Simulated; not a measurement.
# LiN2Rb, r2SCAN: a self-consistent calculation at fixed positions

Program: an electronic-structure code (development build), plane waves with its own PAW datasets. The cell is a known structure type with other elements put in, at an estimated volume. It was generated, and needn't be a real material.

## Input

Lengths are in Å, energies in eV and positions fractional. Keys for the starting density, mixing and convergence are left out.

```yaml
crystal:
  lattice:
    - [3.510363, 0.0, 0.0]
    - [-1.755182, 3.040065, 0.0]
    - [0.0, -2.026707, 6.627201]
  atoms:
    - { symbol: Li, position: [0.5, 0.0, 0.5] }
    - { symbol: "N", position: [0.2311, 0.4622, 0.6933] }
    - { symbol: "N", position: [0.7689, 0.5378, 0.3067] }
    - { symbol: Rb, position: [0.0, 0.0, 0.0] }
kpoints:
  mp_grid: { grid: [6, 6, 3], shift: [0.0, 0.5, 0.5] }
magnetization:
  spin_polarized: false
scf:
  occupations: { method: cold, width: 0.1107 }
  lower_state_search: "off"
hamiltonian:
  pseudopotentials: { kind: paw }
  xc: r2scan
basis:
  ecutwfc: 500
```

## Result

- Free energy: -4245.6591 eV per cell, -1061.4148 eV per atom (its zero depends on the PAW datasets)
- Energy extrapolated to zero smearing: -4245.6564 eV per cell
- Valence electrons: 22
- k-points at the start of the run: 33
- Spin: not polarised

Electrons near each atom are the smooth valence density's integral over a sphere (radii in Å: Li 1.40, N 1.02, Rb 1.40). The spheres may overlap, only waves up to 11 Å⁻¹ are summed, and the values aren't ionic charges.

| Atom | Electrons |
|---|---|
| Li 1 | 2.63 |
| N 2 | 4.28 |
| N 3 | 4.28 |
| Rb 4 | 7.53 |

Long-wave Fourier components of the smooth valence density, as its integral over the cell times exp(-iG·r), in electrons:

| h k l | d, Å | Re | Im |
|---|---|---|---|
| 0 0 1 | 6.627 | 1.48 | 0.00 |
| 0 0 2 | 3.314 | 1.11 | 0.00 |
| 1 0 0 | 3.005 | 3.14 | 0.00 |
| 1 -1 0 | 3.005 | 3.14 | 0.00 |
| 0 1 -1 | 3.005 | 3.15 | 0.00 |
| 1 0 -1 | 2.907 | -0.41 | 0.00 |
| 1 -1 1 | 2.907 | -0.41 | 0.00 |
| 0 1 0 | 2.907 | -0.41 | 0.00 |
| 1 0 1 | 2.593 | 10.1 | 0.00 |
| 1 -1 -1 | 2.593 | 10.1 | 0.00 |
| 0 1 -2 | 2.593 | 10.1 | 0.00 |
| 1 0 -2 | 2.415 | 4.14 | 0.00 |
| 0 1 1 | 2.415 | 4.14 | 0.00 |
| 1 -1 2 | 2.415 | 4.14 | 0.00 |

This state isn't known to be the ground state.
